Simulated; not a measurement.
# Re2O4, PBE +U with spin-orbit coupling: a self-consistent calculation at fixed positions

Program: an electronic-structure code (development build), plane waves with its own PAW datasets. The cell is a known structure type with other elements put in, at an estimated volume. It was generated, and needn't be a real material.

## Input

Lengths are in Å, energies in eV and positions fractional. Keys for the starting density, mixing and convergence are left out.

```yaml
crystal:
  lattice:
    - [4.62583953, 0.0, 0.0]
    - [0.0, 4.62583953, 0.0]
    - [0.0, 0.0, 3.04080337]
  atoms:
    - { symbol: Re, position: [0.0, 0.0, 0.0] }
    - { symbol: Re, position: [0.5, 0.5, 0.5] }
    - { symbol: O, position: [0.304, 0.304, 0.0] }
    - { symbol: O, position: [0.696, 0.696, 0.0] }
    - { symbol: O, position: [0.804, 0.196, 0.5] }
    - { symbol: O, position: [0.196, 0.804, 0.5] }
kpoints:
  mp_grid: { grid: [4, 4, 6], shift: [0.5, 0.5, 0.0] }
magnetization:
  noncollinear: true
  spin_orbit: true
scf:
  occupations: { method: fermi_dirac }
hamiltonian:
  pseudopotentials: { kind: paw_fr }
  xc: pbe
  hubbard:
    projectors: all-electron-ortho-atomic
    sites: [{ species: Re, l: d, u_eff: 2.4 }]
basis:
  ecutwfc: 420
```

## Result

- Free energy: -24051.8126 eV per cell, -4008.6354 eV per atom (its zero depends on the PAW datasets)
- Energy extrapolated to zero smearing: -24051.7419 eV per cell
- Valence electrons: 54
- k-points at the start of the run: 12
- Spin: spinor wavefunctions, with every site's spin moment under 0.01 μB

Electrons near each atom are the smooth valence density's integral over a sphere (radii in Å: Re 1.40, O 0.95). The spheres may overlap, only waves up to 11 Å⁻¹ are summed, and the values aren't ionic charges.

| Atom | Electrons |
|---|---|
| Re 1 | 14.30 |
| Re 2 | 14.30 |
| O 3 | 5.84 |
| O 4 | 5.84 |
| O 5 | 5.84 |
| O 6 | 5.84 |

Eigenvalues of the Hubbard occupation matrices (spin and orbital together):

- Re 1 5d: 0.30 0.30 0.35 0.35 0.36 0.36 0.72 0.72 0.84 0.84
- Re 2 5d: 0.30 0.30 0.35 0.35 0.36 0.36 0.72 0.72 0.84 0.84

Long-wave Fourier components of the smooth valence density, as its integral over the cell times exp(-iG·r), in electrons:

| h k l | d, Å | Re | Im |
|---|---|---|---|
| 1 1 0 | 3.271 | 19.6 | 0.00 |
| 1 -1 0 | 3.271 | 19.6 | 0.00 |
| 0 1 1 | 2.541 | 8.22 | 0.00 |
| 0 1 -1 | 2.541 | 8.22 | 0.00 |
| 1 0 1 | 2.541 | 8.22 | 0.00 |
| 1 0 -1 | 2.541 | 8.22 | 0.00 |
| 0 2 0 | 2.313 | 0.63 | 0.00 |
| 2 0 0 | 2.313 | 0.63 | 0.00 |
| 1 1 1 | 2.227 | -12.2 | 0.00 |
| 1 1 -1 | 2.227 | -12.2 | 0.00 |
| 1 -1 1 | 2.227 | 12.2 | 0.00 |
| 1 -1 -1 | 2.227 | 12.2 | 0.00 |
| 1 2 0 | 2.069 | 7.55 | 0.00 |
| 1 -2 0 | 2.069 | -7.55 | 0.00 |

A later search on this cell and these settings reached a lower state, so the state above isn't the ground state.
